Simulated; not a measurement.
# PFe, a composed functional: a self-consistent calculation at fixed positions

Program: an electronic-structure code (development build), plane waves with its own PAW datasets. The cell is a known structure type with other elements put in, at an estimated volume. It was generated, and needn't be a real material.

## Input

Lengths are in Å, energies in eV and positions fractional. Keys for the starting density, mixing and convergence are left out.

```yaml
crystal:
  lattice:
    - [0.0, 2.486025, 2.486025]
    - [2.486025, 0.0, 2.486025]
    - [2.486025, 2.486025, 0.0]
  atoms:
    - { symbol: P, position: [0.5, 0.5, 0.5] }
    - { symbol: Fe, position: [0.0, 0.0, 0.0] }
kpoints:
  mp_grid: { grid: [6, 6, 6], shift: [0.0, 0.0, 0.0] }
magnetization:
  spin_polarized: false
scf:
  occupations: { method: fermi_dirac }
  lower_state_search: "off"
hamiltonian:
  pseudopotentials: { kind: paw }
  xc: { exchange: r2scan, correlation: pbesol }
basis:
  ecutwfc: 500
```

## Result

- Free energy: -5250.3198 eV per cell, -2625.1599 eV per atom (its zero depends on the PAW datasets)
- Energy extrapolated to zero smearing: -5250.2655 eV per cell
- Valence electrons: 21
- k-points at the start of the run: 16
- Spin: not polarised

Electrons near each atom are the smooth valence density's integral over a sphere (radii in Å: P 1.39, Fe 1.40). The spheres may overlap, only waves up to 11 Å⁻¹ are summed, and the values aren't ionic charges.

| Atom | Electrons |
|---|---|
| P 1 | 4.54 |
| Fe 2 | 15.57 |

Long-wave Fourier components of the smooth valence density, as its integral over the cell times exp(-iG·r), in electrons:

| h k l | d, Å | Re | Im |
|---|---|---|---|
| 0 0 1 | 2.871 | 9.56 | 0.00 |
| 0 1 0 | 2.871 | 9.56 | 0.00 |
| 1 0 0 | 2.871 | 9.56 | 0.00 |
| 1 1 1 | 2.871 | 9.56 | 0.00 |
| 0 1 1 | 2.486 | 11.1 | 0.00 |
| 1 0 1 | 2.486 | 11.1 | 0.00 |
| 1 1 0 | 2.486 | 11.1 | 0.00 |
| 0 1 -1 | 1.758 | 7.36 | 0.00 |
| 1 0 -1 | 1.758 | 7.36 | 0.00 |
| 1 1 2 | 1.758 | 7.36 | 0.00 |
| 1 2 1 | 1.758 | 7.36 | 0.00 |
| 1 -1 0 | 1.758 | 7.36 | 0.00 |
| 2 1 1 | 1.758 | 7.36 | 0.00 |
| 0 1 2 | 1.499 | 6.17 | 0.00 |

This state isn't known to be the ground state.
